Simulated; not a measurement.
# TbNi3, PBE0: a self-consistent calculation at fixed positions

Program: an electronic-structure code (development build), plane waves with its own PAW datasets. The cell is a known structure type with other elements put in, at an estimated volume. It was generated, and needn't be a real material.

## Input

Lengths are in Å, energies in eV and positions fractional. Keys for the starting density, mixing and convergence are left out.

```yaml
crystal:
  lattice:
    - [3.88797742, 0.0, 0.0]
    - [0.0, 3.88797742, 0.0]
    - [0.0, 0.0, 3.88797742]
  atoms:
    - { symbol: Tb, position: [0.0, 0.0, 0.0], spin: 6.0 }
    - { symbol: Ni, position: [0.0, 0.5, 0.5], spin: 2.0 }
    - { symbol: Ni, position: [0.5, 0.0, 0.5], spin: 2.0 }
    - { symbol: Ni, position: [0.5, 0.5, 0.0], spin: 2.0 }
kpoints:
  mp_grid: { grid: [5, 5, 5], shift: [0, 0, 0] }
magnetization:
  spin_polarized: true
scf:
  occupations: { method: fermi_dirac }
hamiltonian:
  pseudopotentials: { kind: paw }
  xc: pbe0
basis:
  ecutwfc: 420
```

## Result

- Free energy: -27457.9290 eV per cell, -6864.4822 eV per atom (its zero depends on the PAW datasets)
- Energy extrapolated to zero smearing: -27457.9255 eV per cell
- Valence electrons: 73
- k-points at the start of the run: 10
- Spin: collinear
- Total spin moment of the cell: about 6.4 μB

Electrons near each atom are the smooth valence density's integral over a sphere (radii in Å: Tb 1.40, Ni 1.38). The spheres may overlap, only waves up to 11 Å⁻¹ are summed, and the values aren't ionic charges. The spin moments are the program's own, from other spheres that don't overlap.

| Atom | Electrons | Spin moment, μB |
|---|---|---|
| Tb 1 | 16.93 | 5.95 |
| Ni 2 | 17.68 | 0.11 |
| Ni 3 | 17.62 | 0.49 |
| Ni 4 | 17.67 | 0.00 |

Long-wave Fourier components of the smooth valence density, as its integral over the cell times exp(-iG·r), in electrons:

| h k l | d, Å | Re | Im |
|---|---|---|---|
| 0 0 1 | 3.888 | -1.49 | 0.00 |
| 0 1 0 | 3.888 | -1.58 | 0.00 |
| 1 0 0 | 3.888 | -1.51 | 0.00 |
| 0 1 1 | 2.749 | -2.36 | 0.00 |
| 0 1 -1 | 2.749 | -2.36 | 0.00 |
| 1 0 1 | 2.749 | -2.41 | 0.00 |
| 1 0 -1 | 2.749 | -2.41 | 0.00 |
| 1 1 0 | 2.749 | -2.36 | 0.00 |
| 1 -1 0 | 2.749 | -2.36 | 0.00 |
| 1 1 1 | 2.245 | 43.2 | 0.00 |
| 1 1 -1 | 2.245 | 43.2 | 0.00 |
| 1 -1 1 | 2.245 | 43.2 | 0.00 |
| 1 -1 -1 | 2.245 | 43.2 | 0.00 |
| 0 0 2 | 1.944 | 38.1 | 0.00 |

This state isn't known to be the ground state. A hybrid can settle in a wrong state on a partly filled d or f shell, so these values are doubtful.
